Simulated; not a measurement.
# Cu2C4Rb2, LDA: a self-consistent calculation at fixed positions

Program: an electronic-structure code (development build), plane waves with its own PAW datasets. The cell matches entry 1536170 of the Crystallography Open Database, at 0.991 times its volume per atom.

## Input

Lengths are in Å, energies in eV and positions fractional. Keys for the starting density, mixing and convergence are left out.

```yaml
crystal:
  lattice:
    - [4.911305, 0.0, 0.0]
    - [0.0, 4.911305, 0.0]
    - [0.0, 0.0, 8.259782]
  atoms:
    - { symbol: Cu, position: [0.5, 0.5, 0.0] }
    - { symbol: Cu, position: [0.5, 0.5, 0.5] }
    - { symbol: C, position: [0.1219, 0.5, 0.5] }
    - { symbol: C, position: [0.5, 0.1219, 0.0] }
    - { symbol: C, position: [0.8781, 0.5, 0.5] }
    - { symbol: C, position: [0.5, 0.8781, 0.0] }
    - { symbol: Rb, position: [0.0, 0.0, 0.25] }
    - { symbol: Rb, position: [0.0, 0.0, 0.75] }
kpoints:
  mp_grid: { grid: [4, 4, 2], shift: [0.0, 0.0, 0.5] }
magnetization:
  spin_polarized: false
scf:
  occupations: { method: fermi_dirac, width: 0.0537 }
  lower_state_search: "off"
hamiltonian:
  pseudopotentials: { kind: paw }
  xc: lda
basis:
  ecutwfc: 420
```

## Result

- Free energy: -20421.2094 eV per cell, -2552.6512 eV per atom (its zero depends on the PAW datasets)
- Energy extrapolated to zero smearing: -20421.2094 eV per cell
- Valence electrons: 72
- k-points at the start of the run: 6
- Spin: not polarised

Electrons near each atom are the smooth valence density's integral over a sphere (radii in Å: Cu 1.40, C 1.06, Rb 1.40). The spheres may overlap, only waves up to 11 Å⁻¹ are summed, and the values aren't ionic charges.

| Atom | Electrons |
|---|---|
| Cu 1 | 18.93 |
| Cu 2 | 18.93 |
| C 3 | 4.43 |
| C 4 | 4.43 |
| C 5 | 4.43 |
| C 6 | 4.43 |
| Rb 7 | 7.41 |
| Rb 8 | 7.41 |

Long-wave Fourier components of the smooth valence density, as its integral over the cell times exp(-iG·r), in electrons:

| h k l | d, Å | Re | Im |
|---|---|---|---|
| 0 1 0 | 4.911 | -23.1 | 0.00 |
| 1 0 0 | 4.911 | -23.1 | 0.00 |
| 0 1 1 | 4.221 | 10.8 | 0.00 |
| 0 1 -1 | 4.221 | 10.8 | 0.00 |
| 1 0 1 | 4.221 | -10.8 | 0.00 |
| 1 0 -1 | 4.221 | -10.8 | 0.00 |
| 0 0 2 | 4.130 | 33.5 | 0.00 |
| 1 1 0 | 3.473 | 32.9 | 0.00 |
| 1 -1 0 | 3.473 | 32.9 | 0.00 |
| 0 1 2 | 3.161 | -40.0 | 0.00 |
| 0 1 -2 | 3.161 | -40.0 | 0.00 |
| 1 0 2 | 3.161 | -40.0 | 0.00 |
| 1 0 -2 | 3.161 | -40.0 | 0.00 |
| 1 1 2 | 2.658 | 14.5 | 0.00 |

This state isn't known to be the ground state.
